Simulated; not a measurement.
# La2Be2Ge6, a composed functional: a self-consistent calculation at fixed positions

Program: an electronic-structure code (development build), plane waves with its own PAW datasets. The cell is a known structure type with other elements put in, at an estimated volume. It was generated, and needn't be a real material.

## Input

Lengths are in Å, energies in eV and positions fractional. Keys for the starting density, mixing and convergence are left out.

```yaml
crystal:
  lattice:
    - [3.048023, 5.279326, 0.0]
    - [-3.048023, 5.279326, 0.0]
    - [0.0, 0.0, 5.668956]
  atoms:
    - { symbol: La, position: [0.3333, 0.3334, 0.75] }
    - { symbol: La, position: [0.6666, 0.6667, 0.25] }
    - { symbol: Be, position: [0.0, 0.0, 0.0] }
    - { symbol: Be, position: [0.0, 0.0, 0.5] }
    - { symbol: Ge, position: [0.19335, 0.19335, 0.25] }
    - { symbol: Ge, position: [0.80665, 0.3867, 0.75] }
    - { symbol: Ge, position: [0.6133, 0.19335, 0.25] }
    - { symbol: Ge, position: [0.80665, 0.80665, 0.75] }
    - { symbol: Ge, position: [0.19335, 0.6133, 0.25] }
    - { symbol: Ge, position: [0.3867, 0.80665, 0.75] }
kpoints:
  mp_grid: { grid: [2, 2, 2], shift: [0, 0, 0] }
magnetization:
  spin_polarized: false
scf:
  occupations: { method: gaussian, width: 0.0154 }
hamiltonian:
  pseudopotentials: { kind: paw }
  xc: { preset: r2scan0, exx: 0.236 }
basis:
  ecutwfc: 500
```

## Result

The hybrid ran on the mesh above. Its free energy and density were then corrected to a 4×4×3 mesh, by adding the change that an r2SCAN run showed between the two meshes.

- Free energy: -38529.0915 eV per cell, -3852.9092 eV per atom (its zero depends on the PAW datasets)
- Valence electrons: 110
- k-points at the start of the run: 6
- Spin: not polarised

Electrons near each atom are the smooth valence density's integral over a sphere (radii in Å: La 1.40, Be 1.31, Ge 1.40). The spheres may overlap, only waves up to 11 Å⁻¹ are summed, and the values aren't ionic charges.

| Atom | Electrons |
|---|---|
| La 1 | 8.26 |
| La 2 | 8.26 |
| Be 3 | 1.76 |
| Be 4 | 1.76 |
| Ge 5 | 13.11 |
| Ge 6 | 13.11 |
| Ge 7 | 13.11 |
| Ge 8 | 13.11 |
| Ge 9 | 13.11 |
| Ge 10 | 13.11 |

Long-wave Fourier components of the smooth valence density, as its integral over the cell times exp(-iG·r), in electrons:

| h k l | d, Å | Re | Im |
|---|---|---|---|
| 0 1 0 | 5.279 | -6.41 | 0.00 |
| 1 0 0 | 5.279 | -6.41 | 0.00 |
| 1 1 0 | 5.279 | -6.41 | 0.00 |
| 0 1 1 | 3.864 | -17.0 | 0.00 |
| 0 1 -1 | 3.864 | 17.0 | 0.00 |
| 1 0 1 | 3.864 | -17.0 | 0.00 |
| 1 0 -1 | 3.864 | 17.0 | 0.00 |
| 1 1 1 | 3.864 | 17.0 | 0.00 |
| 1 1 -1 | 3.864 | -17.0 | 0.00 |
| 1 -1 0 | 3.048 | -5.72 | 0.01 |
| 1 2 0 | 3.048 | -5.72 | 0.00 |
| 2 1 0 | 3.048 | -5.72 | 0.00 |
| 0 0 2 | 2.834 | -62.3 | 0.00 |
| 0 2 0 | 2.640 | -26.9 | 0.00 |

This state isn't known to be the ground state.
